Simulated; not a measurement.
# YbMo2O8K3, PBE: a self-consistent calculation at fixed positions

Program: an electronic-structure code (development build), plane waves with its own PAW datasets. The cell is disordered. It was generated, and needn't be a real material.

## Input

Lengths are in Å, energies in eV and positions fractional. Keys for the starting density, mixing and convergence are left out.

```yaml
crystal:
  lattice:
    - [6.856426, -1.136183, -0.016748]
    - [0.284176, 6.144079, 0.656749]
    - [-1.186037, -0.23341, 5.87377]
  atoms:
    - { symbol: Yb, position: [0.933026, 0.108959, 0.715845] }
    - { symbol: Mo, position: [0.067831, 0.585474, 0.601208] }
    - { symbol: Mo, position: [0.053214, 0.472205, 0.072131] }
    - { symbol: O, position: [0.661434, 0.159028, 0.929253] }
    - { symbol: O, position: [0.687396, 0.391419, 0.742585] }
    - { symbol: K, position: [0.511934, 0.39411, 0.192954] }
    - { symbol: K, position: [0.839029, 0.866006, 0.206777] }
    - { symbol: K, position: [0.345274, 0.886891, 0.96589] }
    - { symbol: O, position: [0.391898, 0.69644, 0.415216] }
    - { symbol: O, position: [0.262212, 0.360099, 0.472356] }
    - { symbol: O, position: [0.87233, 0.279006, 0.319557] }
    - { symbol: O, position: [0.635032, 0.832626, 0.74834] }
    - { symbol: O, position: [0.574616, 0.035078, 0.514357] }
    - { symbol: O, position: [0.173423, 0.10051, 0.361802] }
kpoints:
  mp_grid: { grid: [3, 3, 3], shift: [0.0, 0.5, 0.5] }
magnetization:
  spin_polarized: false
scf:
  occupations: { method: fermi_dirac }
  lower_state_search: "off"
hamiltonian:
  pseudopotentials: { kind: paw }
  xc: pbe
basis:
  ecutwfc: 420
```

## Result

- Free energy: -32835.6903 eV per cell, -2345.4065 eV per atom (its zero depends on the PAW datasets)
- Energy extrapolated to zero smearing: -32835.4209 eV per cell
- Valence electrons: 127
- k-points at the start of the run: 14
- Spin: not polarised

Electrons near each atom are the smooth valence density's integral over a sphere (radii in Å: Yb 1.40, Mo 1.40, O 0.95, K 1.40). The spheres may overlap, only waves up to 11 Å⁻¹ are summed, and the values aren't ionic charges.

| Atom | Electrons |
|---|---|
| Yb 1 | 21.94 |
| Mo 2 | 12.15 |
| Mo 3 | 12.13 |
| O 4 | 5.37 |
| O 5 | 5.26 |
| K 6 | 7.89 |
| K 7 | 7.92 |
| K 8 | 7.90 |
| O 9 | 5.27 |
| O 10 | 5.32 |
| O 11 | 5.43 |
| O 12 | 5.29 |
| O 13 | 5.27 |
| O 14 | 5.32 |

Long-wave Fourier components of the smooth valence density, as its integral over the cell times exp(-iG·r), in electrons:

| h k l | d, Å | Re | Im |
|---|---|---|---|
| 1 0 0 | 6.781 | 22.1 | 7.34 |
| 0 1 0 | 6.139 | 4.51 | -16.2 |
| 0 0 1 | 5.883 | -8.78 | 10.9 |
| 1 0 -1 | 4.920 | 9.01 | -5.22 |
| 1 -1 0 | 4.819 | -13.5 | 26.9 |
| 1 1 0 | 4.323 | 8.01 | 4.29 |
| 0 1 1 | 4.323 | 2.58 | 16.7 |
| 0 1 -1 | 4.176 | -4.63 | -12.4 |
| 1 0 1 | 4.083 | -17.2 | 16.0 |
| 1 -1 -1 | 4.059 | 5.11 | -1.84 |
| 1 1 -1 | 3.652 | -4.77 | -13.0 |
| 1 -1 1 | 3.467 | -19.2 | -14.7 |
| 2 0 0 | 3.391 | 15.7 | 0.93 |
| 1 1 1 | 3.337 | 2.03 | 9.34 |

This state isn't known to be the ground state.
